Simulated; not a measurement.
# Au2I6Cs2, a composed functional: a self-consistent calculation at fixed positions

Program: an electronic-structure code (development build), plane waves with its own PAW datasets. The cell is strained, with displaced atoms. It was generated, and needn't be a real material.

## Input

Lengths are in Å, energies in eV and positions fractional. Keys for the starting density, mixing and convergence are left out.

```yaml
crystal:
  lattice:
    - [0.1926, 8.34147, -0.075062]
    - [8.103743, 0.1926, 0.151464]
    - [4.037627, 4.321818, -5.837664]
  atoms:
    - { symbol: Au, position: [0.994557, 0.016321, 0.001779] }
    - { symbol: Au, position: [0.503367, 0.506931, 0.975397] }
    - { symbol: I, position: [0.220408, 0.225435, 0.008529] }
    - { symbol: I, position: [0.229494, 0.760673, 0.018098] }
    - { symbol: I, position: [0.77219, 0.773903, 0.005632] }
    - { symbol: I, position: [0.781351, 0.233047, 0.985469] }
    - { symbol: I, position: [0.716322, 0.699238, 0.568739] }
    - { symbol: I, position: [0.272057, 0.28123, 0.455835] }
    - { symbol: Cs, position: [0.760794, 0.228588, 0.511971] }
    - { symbol: Cs, position: [0.269346, 0.765214, 0.497807] }
kpoints:
  mp_grid: { grid: [3, 3, 3], shift: [0.5, 0.0, 0.5] }
magnetization:
  spin_polarized: false
scf:
  occupations: { method: fermi_dirac }
  lower_state_search: "off"
hamiltonian:
  pseudopotentials: { kind: paw }
  xc: { exchange: pbe, correlation: lyp }
basis:
  ecutwfc: 420
```

## Result

- Free energy: -82660.8945 eV per cell, -8266.0894 eV per atom (its zero depends on the PAW datasets)
- Energy extrapolated to zero smearing: -82660.8870 eV per cell
- Valence electrons: 158
- k-points at the start of the run: 14
- Spin: not polarised

Electrons near each atom are the smooth valence density's integral over a sphere (radii in Å: Au 1.40, I 1.40, Cs 1.40). The spheres may overlap, only waves up to 11 Å⁻¹ are summed, and the values aren't ionic charges.

| Atom | Electrons |
|---|---|
| Au 1 | 17.96 |
| Au 2 | 17.91 |
| I 3 | 15.12 |
| I 4 | 15.10 |
| I 5 | 15.09 |
| I 6 | 15.21 |
| I 7 | 15.25 |
| I 8 | 15.10 |
| Cs 9 | 6.66 |
| Cs 10 | 6.66 |

Long-wave Fourier components of the smooth valence density, as the integral over the cell of the density times exp(-iG·r), in electrons:

| h k l | d, Å | Re | Im |
|---|---|---|---|
| 1 0 1 | 6.860 | 0.91 | -1.78 |
| 0 1 0 | 6.786 | 0.98 | -1.38 |
| 1 0 0 | 6.734 | 4.11 | 0.70 |
| 0 1 1 | 6.548 | 6.00 | -3.80 |
| 1 1 1 | 5.948 | 50.7 | 1.93 |
| 0 0 1 | 5.872 | 50.7 | 3.23 |
| 1 -1 0 | 5.673 | 49.7 | 5.42 |
| 1 1 0 | 4.208 | 16.8 | -5.93 |
| 2 0 1 | 4.167 | 14.9 | 2.14 |
| 1 -1 1 | 4.164 | 15.5 | 6.38 |
| 1 1 2 | 4.150 | 14.5 | 2.88 |
| 0 2 1 | 4.046 | 14.1 | -0.60 |
| 1 -1 -1 | 4.000 | 14.8 | 0.80 |
| 2 1 2 | 3.596 | -12.3 | -3.16 |

This state isn't known to be the ground state.
